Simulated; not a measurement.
# C2Hf2, r2SCAN: a self-consistent calculation at fixed positions

Program: an electronic-structure code (development build), plane waves with its own PAW datasets. The cell is a known structure type with other elements put in, then strained and with its atoms displaced. It was generated, and needn't be a real material.

## Input

Lengths are in Å, energies in eV and positions fractional. Keys for the starting density, mixing and convergence are left out.

```yaml
crystal:
  lattice:
    - [-2.02367, 2.487373, 3.052102]
    - [4.249, 0.11156, 0.036341]
    - [2.171252, 2.702214, -3.143919]
  atoms:
    - { symbol: C, position: [0.127301, 0.998598, 0.129607] }
    - { symbol: C, position: [0.87001, 0.994019, 0.868321] }
    - { symbol: Hf, position: [0.736668, 0.247591, 0.264616] }
    - { symbol: Hf, position: [0.265343, 0.761837, 0.735279] }
kpoints:
  mp_grid: { grid: [5, 5, 5], shift: [0.5, 0.5, 0.5] }
magnetization:
  spin_polarized: false
scf:
  occupations: { method: fermi_dirac }
  lower_state_search: "off"
hamiltonian:
  pseudopotentials: { kind: paw }
  xc: r2scan
basis:
  ecutwfc: 500
```

## Result

- Free energy: -31968.2913 eV per cell, -7992.0728 eV per atom (its zero depends on the PAW datasets)
- Energy extrapolated to zero smearing: -31968.2591 eV per cell
- Valence electrons: 60
- k-points at the start of the run: 63
- Spin: not polarised

Electrons near each atom are the smooth valence density's integral over a sphere (radii in Å: C 1.06, Hf 1.40). The spheres may overlap, only waves up to 11 Å⁻¹ are summed, and the values aren't ionic charges.

| Atom | Electrons |
|---|---|
| C 1 | 4.11 |
| C 2 | 4.13 |
| Hf 3 | 23.87 |
| Hf 4 | 23.87 |

Long-wave Fourier components of the smooth valence density, as its integral over the cell times exp(-iG·r), in electrons:

| h k l | d, Å | Re | Im |
|---|---|---|---|
| 0 0 1 | 4.054 | 0.21 | 0.03 |
| 1 0 0 | 3.917 | 0.31 | 0.06 |
| 0 1 0 | 3.538 | 7.24 | 0.08 |
| 1 -1 -1 | 3.477 | 10.7 | 0.00 |
| 0 1 1 | 3.376 | -33.8 | 1.21 |
| 1 -1 0 | 3.198 | -32.6 | -0.90 |
| 1 0 -1 | 3.114 | -30.0 | 0.25 |
| 1 0 1 | 2.591 | 30.6 | -0.19 |
| 1 -1 -2 | 2.298 | 29.5 | 0.56 |
| 1 1 0 | 2.280 | 29.7 | -0.92 |
| 0 1 -1 | 2.272 | 29.6 | -0.79 |
| 2 -1 -1 | 2.192 | 28.1 | 0.41 |
| 0 1 2 | 2.145 | 3.25 | -0.12 |
| 1 -2 -1 | 2.122 | 28.9 | 1.25 |

This state isn't known to be the ground state.
